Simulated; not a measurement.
# Ga4Sr4Sn4, PBE: a self-consistent calculation at fixed positions

Program: an electronic-structure code (development build), plane waves with its own PAW datasets. The cell is disordered. It was generated, and needn't be a real material.

## Input

Lengths are in Å, energies in eV and positions fractional. Keys for the starting density, mixing and convergence are left out.

```yaml
crystal:
  lattice:
    - [7.713391, -0.945489, -1.236145]
    - [0.824058, 6.393875, -0.585491]
    - [0.718354, -1.535015, 7.176765]
  atoms:
    - { symbol: Ga, position: [0.02189, 0.626985, 0.301063] }
    - { symbol: Ga, position: [0.367663, 0.902515, 0.270535] }
    - { symbol: Ga, position: [0.746444, 0.559938, 0.061711] }
    - { symbol: Ga, position: [0.837997, 0.469784, 0.692416] }
    - { symbol: Sr, position: [0.489393, 0.802218, 0.847662] }
    - { symbol: Sr, position: [0.034553, 0.859006, 0.978326] }
    - { symbol: Sn, position: [0.804344, 0.86069, 0.584856] }
    - { symbol: Sn, position: [0.179843, 0.943644, 0.597495] }
    - { symbol: Sn, position: [0.424845, 0.290482, 0.623298] }
    - { symbol: Sn, position: [0.124019, 0.239486, 0.369605] }
    - { symbol: Sr, position: [0.713161, 0.157559, 0.296344] }
    - { symbol: Sr, position: [0.366433, 0.396241, 0.079621] }
kpoints:
  mp_grid: { grid: [3, 3, 3], shift: [0.0, 0.5, 0.5] }
magnetization:
  spin_polarized: false
scf:
  occupations: { method: fermi_dirac, width: 0.0176 }
  lower_state_search: "off"
hamiltonian:
  pseudopotentials: { kind: paw }
  xc: pbe
basis:
  ecutwfc: 420
```

## Result

- Free energy: -53406.8715 eV per cell, -4450.5726 eV per atom (its zero depends on the PAW datasets)
- Energy extrapolated to zero smearing: -53406.8686 eV per cell
- Valence electrons: 148
- k-points at the start of the run: 14
- Spin: not polarised

Electrons near each atom are the smooth valence density's integral over a sphere (radii in Å: Ga 1.40, Sr 1.40, Sn 1.40). The spheres may overlap, only waves up to 11 Å⁻¹ are summed, and the values aren't ionic charges.

| Atom | Electrons |
|---|---|
| Ga 1 | 11.96 |
| Ga 2 | 11.94 |
| Ga 3 | 11.87 |
| Ga 4 | 11.80 |
| Sr 5 | 8.09 |
| Sr 6 | 8.12 |
| Sn 7 | 12.23 |
| Sn 8 | 12.32 |
| Sn 9 | 12.26 |
| Sn 10 | 12.33 |
| Sr 11 | 8.09 |
| Sr 12 | 8.08 |

Long-wave Fourier components of the smooth valence density, as its integral over the cell times exp(-iG·r), in electrons:

| h k l | d, Å | Re | Im |
|---|---|---|---|
| 1 0 0 | 7.864 | 9.48 | -2.77 |
| 0 0 1 | 7.074 | -18.9 | -7.54 |
| 0 1 0 | 6.212 | 1.35 | 9.25 |
| 0 1 -1 | 5.495 | -14.5 | 13.1 |
| 1 0 -1 | 5.333 | 0.08 | 15.2 |
| 1 0 1 | 5.188 | -22.8 | 1.61 |
| 1 1 0 | 4.902 | -14.1 | -9.01 |
| 1 -1 0 | 4.847 | 5.01 | -31.8 |
| 1 1 -1 | 4.573 | 6.25 | -11.4 |
| 1 -1 1 | 4.438 | 8.27 | 16.3 |
| 0 1 1 | 4.128 | -19.0 | 12.3 |
| 2 0 0 | 3.932 | -8.73 | 14.5 |
| 1 -1 -1 | 3.668 | -7.84 | -14.6 |
| 1 1 1 | 3.642 | 8.57 | -1.04 |

This state isn't known to be the ground state.
